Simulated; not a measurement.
# Cd6PdRb2, HSE06: a self-consistent calculation at fixed positions

Program: an electronic-structure code (development build), plane waves with its own PAW datasets. The cell is a known structure type with other elements put in, at an estimated volume. It was generated, and needn't be a real material.

## Input

Lengths are in Å, energies in eV and positions fractional. Keys for the starting density, mixing and convergence are left out.

```yaml
crystal:
  lattice:
    - [0.0, 4.940031, 4.940031]
    - [4.940031, 0.0, 4.940031]
    - [4.940031, 4.940031, 0.0]
  atoms:
    - { symbol: Cd, position: [0.762, 0.238, 0.238] }
    - { symbol: Cd, position: [0.238, 0.762, 0.238] }
    - { symbol: Cd, position: [0.238, 0.762, 0.762] }
    - { symbol: Cd, position: [0.762, 0.238, 0.762] }
    - { symbol: Cd, position: [0.238, 0.238, 0.762] }
    - { symbol: Cd, position: [0.762, 0.762, 0.238] }
    - { symbol: Pd, position: [0.0, 0.0, 0.0] }
    - { symbol: Rb, position: [0.25, 0.25, 0.25] }
    - { symbol: Rb, position: [0.75, 0.75, 0.75] }
kpoints:
  mp_grid: { grid: [2, 2, 2], shift: [0, 0, 0] }
magnetization:
  spin_polarized: false
scf:
  occupations: { method: gaussian, width: 0.1617 }
hamiltonian:
  pseudopotentials: { kind: paw }
  xc: hse06
basis:
  ecutwfc: 420
```

## Result

The hybrid ran on the mesh above. Its free energy and density were then corrected to a 3×3×3 mesh, by adding the change that a PBE run showed between the two meshes.

- Free energy: -63060.5408 eV per cell, -7006.7268 eV per atom (its zero depends on the PAW datasets)
- Valence electrons: 156
- k-points at the start of the run: 3
- Spin: not polarised

Electrons near each atom are the smooth valence density's integral over a sphere (radii in Å: Cd 1.40, Pd 1.40, Rb 1.40). The spheres may overlap, only waves up to 11 Å⁻¹ are summed, and the values aren't ionic charges.

| Atom | Electrons |
|---|---|
| Cd 1 | 18.84 |
| Cd 2 | 18.84 |
| Cd 3 | 18.84 |
| Cd 4 | 18.84 |
| Cd 5 | 18.84 |
| Cd 6 | 18.84 |
| Pd 7 | 18.23 |
| Rb 8 | 7.51 |
| Rb 9 | 7.51 |

Long-wave Fourier components of the smooth valence density, as its integral over the cell times exp(-iG·r), in electrons:

| h k l | d, Å | Re | Im |
|---|---|---|---|
| 0 0 1 | 5.704 | 23.8 | 0.00 |
| 0 1 0 | 5.704 | 23.8 | 0.00 |
| 1 0 0 | 5.704 | 23.8 | 0.00 |
| 1 1 1 | 5.704 | 23.8 | 0.00 |
| 0 1 1 | 4.940 | 36.9 | 0.00 |
| 1 0 1 | 4.940 | 36.9 | 0.00 |
| 1 1 0 | 4.940 | 36.9 | 0.00 |
| 0 1 -1 | 3.493 | -5.83 | 0.00 |
| 1 0 -1 | 3.493 | -5.83 | 0.00 |
| 1 1 2 | 3.493 | -5.83 | 0.00 |
| 1 -1 0 | 3.493 | -5.83 | 0.00 |
| 1 2 1 | 3.493 | -5.83 | 0.00 |
| 2 1 1 | 3.493 | -5.83 | 0.00 |
| 0 1 2 | 2.979 | 9.59 | 0.00 |

This state isn't known to be the ground state.
